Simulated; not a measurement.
# VCl2, PBE0: a self-consistent calculation at fixed positions

Program: an electronic-structure code (development build), plane waves with its own PAW datasets. The cell is a known structure type with other elements put in, at an estimated volume. It was generated, and needn't be a real material.

## Input

Lengths are in Å, energies in eV and positions fractional. Keys for the starting density, mixing and convergence are left out.

```yaml
crystal:
  lattice:
    - [3.60175706, 0.0, 0.0]
    - [-1.80087903, 3.11921346, 0.0]
    - [-1.80087903, 1.03973452, 5.83308507]
  atoms:
    - { symbol: V, position: [0.0, 0.0, 0.0], spin: 2.0 }
    - { symbol: Cl, position: [0.58833, 0.41167, 0.765] }
    - { symbol: Cl, position: [0.41167, 0.58833, 0.235] }
kpoints:
  mp_grid: { grid: [4, 4, 2], shift: [0, 0, 0] }
magnetization:
  spin_polarized: true
scf:
  occupations: { method: gaussian, width: 0.0118 }
hamiltonian:
  pseudopotentials: { kind: paw }
  xc: pbe0
basis:
  ecutwfc: 420
```

## Result

The hybrid ran on the mesh above. Its free energy and density were then corrected to a 6×6×3 mesh, by adding the change that a PBE run showed between the two meshes.

- Free energy: -5077.1699 eV per cell, -1692.3900 eV per atom (its zero depends on the PAW datasets)
- Valence electrons: 27
- k-points at the start of the run: 14
- Spin: collinear
- Total spin moment of the cell: about 3.0 μB

Electrons near each atom are the smooth valence density's integral over a sphere (radii in Å: V 1.40, Cl 1.28). The spheres may overlap, only waves up to 11 Å⁻¹ are summed, and the values aren't ionic charges. The spin moments are the program's own, from other spheres that don't overlap.

| Atom | Electrons | Spin moment, μB |
|---|---|---|
| V 1 | 11.97 | 2.52 |
| Cl 2 | 6.32 | 0.00 |
| Cl 3 | 6.32 | 0.00 |

Long-wave Fourier components of the smooth valence density, as the integral over the cell of the density times exp(-iG·r), in electrons:

| h k l | d, Å | Re | Im |
|---|---|---|---|
| 0 0 1 | 5.833 | 12.3 | 0.00 |
| 0 1 0 | 3.071 | 2.32 | 0.00 |
| 1 0 0 | 3.071 | 2.32 | 0.00 |
| 1 -1 -1 | 3.071 | 2.32 | 0.00 |
| 0 1 1 | 2.938 | 11.2 | 0.00 |
| 1 0 -1 | 2.938 | 11.2 | 0.00 |
| 1 -1 0 | 2.938 | 11.2 | 0.00 |
| 0 0 2 | 2.917 | 1.64 | 0.00 |
| 0 1 -1 | 2.540 | 4.10 | 0.00 |
| 1 0 1 | 2.540 | 4.10 | 0.00 |
| 1 -1 -2 | 2.540 | 4.10 | 0.00 |
| 0 1 2 | 2.329 | 10.9 | 0.00 |
| 1 0 -2 | 2.329 | 10.9 | 0.00 |
| 1 -1 1 | 2.329 | 10.9 | 0.00 |

This state isn't known to be the ground state. The atoms' spin moments are those before the correction to the finer mesh.
